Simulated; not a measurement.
# Cr2F6, PBE +U with spin-orbit coupling: a self-consistent calculation at fixed positions

Program: an electronic-structure code (development build), plane waves with its own PAW datasets. The cell is a known structure type with other elements put in, then strained and with its atoms displaced. It was generated, and needn't be a real material.

## Input

Lengths are in Å, energies in eV and positions fractional. Keys for the starting density, mixing and convergence are left out.

```yaml
crystal:
  lattice:
    - [4.948841, 0.063464, -0.064986]
    - [-2.419459, 4.318162, 0.091768]
    - [-0.092564, -2.841026, 4.264716]
  atoms:
    - { symbol: Cr, position: [0.003956, 0.986818, 0.009287], spin: 3, spin_axis: [-0.01235, 0.46347, -0.88602] }
    - { symbol: F, position: [0.253616, 0.901342, 0.758402] }
    - { symbol: F, position: [0.888738, 0.110815, 0.741241] }
    - { symbol: F, position: [0.66824, 0.509273, 0.751147] }
    - { symbol: F, position: [0.770741, 0.091604, 0.217595] }
    - { symbol: F, position: [0.148651, 0.907983, 0.286649] }
    - { symbol: F, position: [0.337808, 0.492527, 0.252665] }
    - { symbol: Cr, position: [0.528062, 0.01165, 0.5071], spin: 3, spin_axis: [-0.01235, 0.46347, -0.88602] }
kpoints:
  mp_grid: { grid: [5, 5, 4], shift: [0.5, 0.5, 0.0] }
magnetization:
  noncollinear: true
  spin_orbit: true
scf:
  occupations: { method: fermi_dirac, width: 0.1264 }
hamiltonian:
  pseudopotentials: { kind: paw_fr }
  xc: pbe
  hubbard:
    projectors: all-electron-ortho-atomic
    sites: [{ species: Cr, l: d, u_eff: 5.75 }]
basis:
  ecutwfc: 420
```

## Result

- Free energy: -11603.5654 eV per cell, -1450.4457 eV per atom (its zero depends on the PAW datasets)
- Energy extrapolated to zero smearing: -11603.5654 eV per cell
- Valence electrons: 70
- k-points at the start of the run: 100
- Spin: spinor wavefunctions
- Total spin moment of the cell: about (0.1, 0.6, 0.0) μB

Electrons near each atom are the smooth valence density's integral over a sphere (radii in Å: Cr 1.40, F 0.96). The spheres may overlap, only waves up to 11 Å⁻¹ are summed, and the values aren't ionic charges. The spin moments are the program's own, under a smooth weight round each atom that overlaps its neighbours', so an atom can show some of a neighbour's spin and they needn't add up to the total.

| Atom | Electrons | Spin moment (x, y, z), μB |
|---|---|---|
| Cr 1 | 15.21 | 2.58, -0.19, -0.09 |
| F 2 | 6.79 | 0.08, 0.02, 0.00 |
| F 3 | 6.81 | -0.06, 0.05, 0.00 |
| F 4 | 6.82 | 0.06, 0.03, 0.00 |
| F 5 | 6.85 | 0.23, 0.01, -0.01 |
| F 6 | 6.82 | 0.02, 0.04, 0.00 |
| F 7 | 6.79 | 0.02, 0.03, 0.00 |
| Cr 8 | 14.20 | -2.53, 0.70, 0.05 |

Eigenvalues of the Hubbard occupation matrices (spin and orbital together):

- Cr 1 3d: 0.07 0.09 0.09 0.18 0.21 0.23 0.25 0.98 0.98 0.98
- Cr 8 3d: 0.07 0.07 0.08 0.17 0.20 0.22 0.25 0.98 0.98 0.98

Long-wave Fourier components of the smooth valence density, as its integral over the cell times exp(-iG·r), in electrons:

| h k l | d, Å | Re | Im |
|---|---|---|---|
| 0 0 1 | 4.302 | -0.20 | 0.14 |
| 1 0 0 | 4.109 | 3.00 | 0.63 |
| 0 1 -1 | 4.086 | 0.16 | 1.08 |
| 1 -1 0 | 4.083 | 1.94 | 0.41 |
| 0 1 0 | 3.653 | 27.7 | -0.17 |
| 1 0 -1 | 3.622 | 26.2 | 0.50 |
| 1 -1 1 | 3.493 | 26.9 | -1.87 |
| 1 -1 -1 | 2.617 | 8.85 | 1.01 |
| 1 0 1 | 2.579 | 9.63 | -0.58 |
| 0 1 -2 | 2.557 | 13.7 | 2.11 |
| 1 1 -1 | 2.530 | 0.74 | 0.29 |
| 2 -1 0 | 2.473 | 5.27 | -0.81 |
| 1 -2 1 | 2.473 | 3.25 | -1.90 |
| 0 1 1 | 2.247 | -0.16 | 0.04 |

This state isn't known to be the ground state.
